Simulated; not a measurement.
# F6Cs2MnK, PBE: a self-consistent calculation at fixed positions

Program: an electronic-structure code (development build), plane waves with its own PAW datasets. The cell is strained, with displaced atoms. It was generated, and needn't be a real material.

## Input

Lengths are in Å, energies in eV and positions fractional. Keys for the starting density, mixing and convergence are left out.

```yaml
crystal:
  lattice:
    - [-0.003752, 6.21322, 0.035129]
    - [6.215536, -0.003752, -0.013349]
    - [3.115677, 3.078984, -4.575793]
  atoms:
    - { symbol: F, position: [0.283136, 0.295567, 0.507002] }
    - { symbol: F, position: [0.751885, 0.765287, 0.453133] }
    - { symbol: F, position: [0.203499, 0.227149, 0.987917] }
    - { symbol: F, position: [0.217333, 0.802379, 0.983152] }
    - { symbol: F, position: [0.768865, 0.745523, 0.040784] }
    - { symbol: F, position: [0.783637, 0.200457, 0.995756] }
    - { symbol: Cs, position: [0.200696, 0.747801, 0.529341] }
    - { symbol: Cs, position: [0.705738, 0.186018, 0.523973] }
    - { symbol: Mn, position: [0.025551, 0.033073, 0.965608] }
    - { symbol: K, position: [0.47745, 0.514854, 0.99323] }
kpoints:
  mp_grid: { grid: [4, 4, 4], shift: [0.0, 0.5, 0.0] }
magnetization:
  spin_polarized: false
scf:
  occupations: { method: fermi_dirac }
  lower_state_search: "off"
hamiltonian:
  pseudopotentials: { kind: paw }
  xc: pbe
basis:
  ecutwfc: 420
```

## Result

- Free energy: -21635.7134 eV per cell, -2163.5713 eV per atom (its zero depends on the PAW datasets)
- Energy extrapolated to zero smearing: -21635.5307 eV per cell
- Valence electrons: 84
- k-points at the start of the run: 32
- Spin: not polarised

Electrons near each atom are the smooth valence density's integral over a sphere (radii in Å: F 0.96, Cs 1.40, Mn 1.40, K 1.40). The spheres may overlap, only waves up to 11 Å⁻¹ are summed, and the values aren't ionic charges.

| Atom | Electrons |
|---|---|
| F 1 | 6.68 |
| F 2 | 6.66 |
| F 3 | 6.77 |
| F 4 | 6.73 |
| F 5 | 6.67 |
| F 6 | 6.72 |
| Cs 7 | 6.71 |
| Cs 8 | 6.73 |
| Mn 9 | 15.50 |
| K 10 | 7.95 |

Long-wave Fourier components of the smooth valence density, as its integral over the cell times exp(-iG·r), in electrons:

| h k l | d, Å | Re | Im |
|---|---|---|---|
| 1 0 0 | 5.171 | 9.83 | -2.47 |
| 0 1 1 | 5.156 | 13.2 | 0.41 |
| 0 1 0 | 5.135 | 11.3 | -1.10 |
| 1 0 1 | 5.117 | 17.2 | -0.31 |
| 0 0 1 | 4.586 | 20.8 | 2.85 |
| 1 -1 0 | 4.397 | 22.7 | 2.21 |
| 1 1 1 | 4.391 | 21.8 | -6.91 |
| 1 -1 -1 | 3.192 | 12.1 | 3.02 |
| 1 1 0 | 3.180 | 10.8 | 0.90 |
| 1 1 2 | 3.164 | 14.2 | 4.40 |
| 1 -1 1 | 3.157 | 12.0 | -0.28 |
| 0 2 1 | 3.108 | 11.3 | -5.37 |
| 2 0 1 | 3.107 | 12.2 | 0.83 |
| 1 0 -1 | 2.756 | 5.68 | -4.00 |

This state isn't known to be the ground state.
